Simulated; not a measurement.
# Nd2NC3Al, a composed functional: a self-consistent calculation at fixed positions

Program: an electronic-structure code (development build), plane waves with its own PAW datasets. The cell is a known structure type with other elements put in, at an estimated volume. It was generated, and needn't be a real material.

## Input

Lengths are in Å, energies in eV and positions fractional. Keys for the starting density, mixing and convergence are left out.

```yaml
crystal:
  lattice:
    - [0.0, 3.65678743, 0.0]
    - [3.65678743, 0.0, 0.0]
    - [1.82839371, 1.82839371, -6.18419209]
  atoms:
    - { symbol: Nd, position: [0.6517, 0.6517, 0.6966] }
    - { symbol: "N", position: [0.17, 0.17, 0.66] }
    - { symbol: C, position: [0.5086, 0.0086, 0.9828] }
    - { symbol: C, position: [0.0086, 0.5086, 0.9828] }
    - { symbol: Al, position: [0.0, 0.0, 0.0] }
    - { symbol: C, position: [0.8335, 0.8335, 0.333] }
    - { symbol: Nd, position: [0.3649, 0.3649, 0.2702] }
kpoints:
  mp_grid: { grid: [5, 5, 3], shift: [0.5, 0.5, 0.0] }
magnetization:
  spin_polarized: false
scf:
  occupations: { method: cold, width: 0.0848 }
  lower_state_search: "off"
hamiltonian:
  pseudopotentials: { kind: paw }
  xc: { exchange: { slater: 0.84, rpbe: 0.16 }, correlation: pbe }
basis:
  ecutwfc: 420
```

## Result

- Free energy: -15830.0819 eV per cell, -2261.4403 eV per atom (its zero depends on the PAW datasets)
- Energy extrapolated to zero smearing: -15830.0812 eV per cell
- Valence electrons: 48
- k-points at the start of the run: 24
- Spin: not polarised

Electrons near each atom are the smooth valence density's integral over a sphere (radii in Å: Nd 1.40, N 1.02, C 1.06, Al 1.40). The spheres may overlap, only waves up to 11 Å⁻¹ are summed, and the values aren't ionic charges.

| Atom | Electrons |
|---|---|
| Nd 1 | 11.76 |
| N 2 | 4.62 |
| C 3 | 3.81 |
| C 4 | 3.81 |
| Al 5 | 4.43 |
| C 6 | 3.60 |
| Nd 7 | 11.74 |

Long-wave Fourier components of the smooth valence density, as its integral over the cell times exp(-iG·r), in electrons:

| h k l | d, Å | Re | Im |
|---|---|---|---|
| 0 0 1 | 6.184 | -0.30 | 0.99 |
| 0 1 0 | 3.507 | -5.57 | -0.43 |
| 0 1 1 | 3.507 | -5.57 | 0.43 |
| 1 0 0 | 3.507 | -5.57 | -0.43 |
| 1 0 1 | 3.507 | -5.57 | 0.43 |
| 0 0 2 | 3.092 | -9.03 | -2.49 |
| 0 1 -1 | 2.736 | 5.40 | -1.42 |
| 1 0 -1 | 2.736 | 5.40 | -1.42 |
| 0 1 2 | 2.736 | 5.40 | 1.42 |
| 1 0 2 | 2.736 | 5.40 | 1.42 |
| 1 1 1 | 2.586 | 11.6 | 0.00 |
| 1 -1 0 | 2.586 | 11.6 | 0.00 |
| 1 1 0 | 2.386 | -7.60 | -0.20 |
| 1 1 2 | 2.386 | -7.60 | 0.20 |

This state isn't known to be the ground state.
